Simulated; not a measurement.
# Sc6BTe2, a composed functional: a self-consistent calculation at fixed positions

Program: an electronic-structure code (development build), plane waves with its own PAW datasets. The cell is a known structure type with other elements put in, then strained and with its atoms displaced. It was generated, and needn't be a real material.

## Input

Lengths are in Å, energies in eV and positions fractional. Keys for the starting density, mixing and convergence are left out.

```yaml
crystal:
  lattice:
    - [3.796553, 6.571659, 0.004882]
    - [-3.808009, 6.578273, 0.003204]
    - [0.000835, 0.002321, 3.776196]
  atoms:
    - { symbol: Sc, position: [0.240306, 0.757339, 0.019114] }
    - { symbol: Sc, position: [0.797707, 0.983739, 0.964163] }
    - { symbol: Sc, position: [0.023099, 0.235967, 0.019434] }
    - { symbol: Sc, position: [0.57925, 0.396793, 0.528119] }
    - { symbol: Sc, position: [0.42318, 0.004662, 0.486926] }
    - { symbol: Sc, position: [0.007776, 0.599089, 0.521274] }
    - { symbol: B, position: [0.985297, 0.010497, 0.491447] }
    - { symbol: Te, position: [0.326996, 0.3444, 0.967083] }
    - { symbol: Te, position: [0.65381, 0.696373, 0.95545] }
kpoints:
  mp_grid: { grid: [3, 3, 5], shift: [0.0, 0.5, 0.5] }
magnetization:
  spin_polarized: false
scf:
  occupations: { method: fermi_dirac }
  lower_state_search: "off"
hamiltonian:
  pseudopotentials: { kind: paw }
  xc:
    exchange: { pbe: { weight: 1.0, kappa: 0.457, mu: 0.119 } }
    correlation: pbesol
basis:
  ecutwfc: 420
```

## Result

- Free energy: -26591.8215 eV per cell, -2954.6468 eV per atom (its zero depends on the PAW datasets)
- Energy extrapolated to zero smearing: -26591.6676 eV per cell
- Valence electrons: 101
- k-points at the start of the run: 23
- Spin: not polarised

Electrons near each atom are the smooth valence density's integral over a sphere (radii in Å: Sc 1.40, B 1.15, Te 1.40). The spheres may overlap, only waves up to 11 Å⁻¹ are summed, and the values aren't ionic charges.

| Atom | Electrons |
|---|---|
| Sc 1 | 9.61 |
| Sc 2 | 9.70 |
| Sc 3 | 9.55 |
| Sc 4 | 9.55 |
| Sc 5 | 9.61 |
| Sc 6 | 9.61 |
| B 7 | 2.49 |
| Te 8 | 14.38 |
| Te 9 | 14.30 |

Long-wave Fourier components of the smooth valence density, as its integral over the cell times exp(-iG·r), in electrons:

| h k l | d, Å | Re | Im |
|---|---|---|---|
| 0 1 0 | 6.588 | -4.82 | 1.99 |
| 1 0 0 | 6.578 | -6.27 | -2.80 |
| 1 1 0 | 6.575 | -7.97 | 4.28 |
| 1 -1 0 | 3.802 | 11.2 | 3.33 |
| 1 2 0 | 3.800 | 7.10 | -5.43 |
| 2 1 0 | 3.795 | 8.41 | 2.42 |
| 0 0 1 | 3.776 | 19.6 | 6.90 |
| 0 2 0 | 3.294 | -6.12 | 3.36 |
| 2 0 0 | 3.289 | 0.77 | -0.56 |
| 2 2 0 | 3.288 | -1.10 | 5.74 |
| 0 1 1 | 3.276 | 0.34 | -0.94 |
| 1 0 1 | 3.276 | -1.07 | -4.72 |
| 1 1 1 | 3.276 | -2.40 | -3.78 |
| 0 1 -1 | 3.276 | 2.15 | 5.17 |

This state isn't known to be the ground state.
